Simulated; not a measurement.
# Ba2Nb2S6, a composed functional: a self-consistent calculation at fixed positions

Program: an electronic-structure code (development build), plane waves with its own PAW datasets. The cell is a known structure type with other elements put in, then strained and with its atoms displaced. It was generated, and needn't be a real material.

## Input

Lengths are in Å, energies in eV and positions fractional. Keys for the starting density, mixing and convergence are left out.

```yaml
crystal:
  lattice:
    - [3.476292, 6.068774, -0.031275]
    - [3.489293, -6.076423, 0.009005]
    - [0.018454, 0.019635, -5.606638]
  atoms:
    - { symbol: Ba, position: [0.344328, 0.668027, 0.747837] }
    - { symbol: Ba, position: [0.661113, 0.340596, 0.255454] }
    - { symbol: Nb, position: [0.010409, 0.97141, 0.005812] }
    - { symbol: Nb, position: [0.981983, 0.025983, 0.506961] }
    - { symbol: S, position: [0.824588, 0.163381, 0.762889] }
    - { symbol: S, position: [0.176806, 0.836702, 0.255801] }
    - { symbol: S, position: [0.326281, 0.168052, 0.738162] }
    - { symbol: S, position: [0.667935, 0.834621, 0.243987] }
    - { symbol: S, position: [0.831624, 0.671602, 0.736574] }
    - { symbol: S, position: [0.168619, 0.329438, 0.24333] }
kpoints:
  mp_grid: { grid: [3, 3, 3], shift: [0.5, 0.5, 0.0] }
magnetization:
  spin_polarized: false
scf:
  occupations: { method: fermi_dirac }
  lower_state_search: "off"
hamiltonian:
  pseudopotentials: { kind: paw }
  xc: { exchange: r2scan, correlation: pbe }
basis:
  ecutwfc: 500
```

## Result

- Free energy: -26506.9488 eV per cell, -2650.6949 eV per atom (its zero depends on the PAW datasets)
- Energy extrapolated to zero smearing: -26506.9130 eV per cell
- Valence electrons: 82
- k-points at the start of the run: 14
- Spin: not polarised

Electrons near each atom are the smooth valence density's integral over a sphere (radii in Å: Ba 1.40, Nb 1.40, S 1.32). The spheres may overlap, only waves up to 11 Å⁻¹ are summed, and the values aren't ionic charges.

| Atom | Electrons |
|---|---|
| Ba 1 | 7.28 |
| Ba 2 | 7.28 |
| Nb 3 | 11.53 |
| Nb 4 | 11.57 |
| S 5 | 5.51 |
| S 6 | 5.48 |
| S 7 | 5.50 |
| S 8 | 5.51 |
| S 9 | 5.52 |
| S 10 | 5.50 |

Long-wave Fourier components of the smooth valence density, as its integral over the cell times exp(-iG·r), in electrons:

| h k l | d, Å | Re | Im |
|---|---|---|---|
| 1 -1 0 | 6.072 | 19.7 | 0.43 |
| 0 1 0 | 6.048 | 19.1 | 0.35 |
| 1 0 0 | 6.037 | 18.1 | 0.52 |
| 0 0 1 | 5.606 | -0.50 | 0.04 |
| 1 -1 1 | 4.133 | -2.99 | -3.11 |
| 1 0 1 | 4.127 | 1.96 | -1.27 |
| 0 1 1 | 4.116 | -1.99 | 2.96 |
| 0 1 -1 | 4.107 | 2.40 | 2.41 |
| 1 -1 -1 | 4.105 | 2.77 | -3.47 |
| 1 0 -1 | 4.090 | -1.46 | -1.37 |
| 1 -2 0 | 3.503 | 16.1 | 0.66 |
| 2 -1 0 | 3.497 | 16.5 | 0.30 |
| 1 1 0 | 3.483 | 17.3 | 0.05 |
| 2 -2 0 | 3.036 | 0.38 | 0.18 |

This state isn't known to be the ground state.
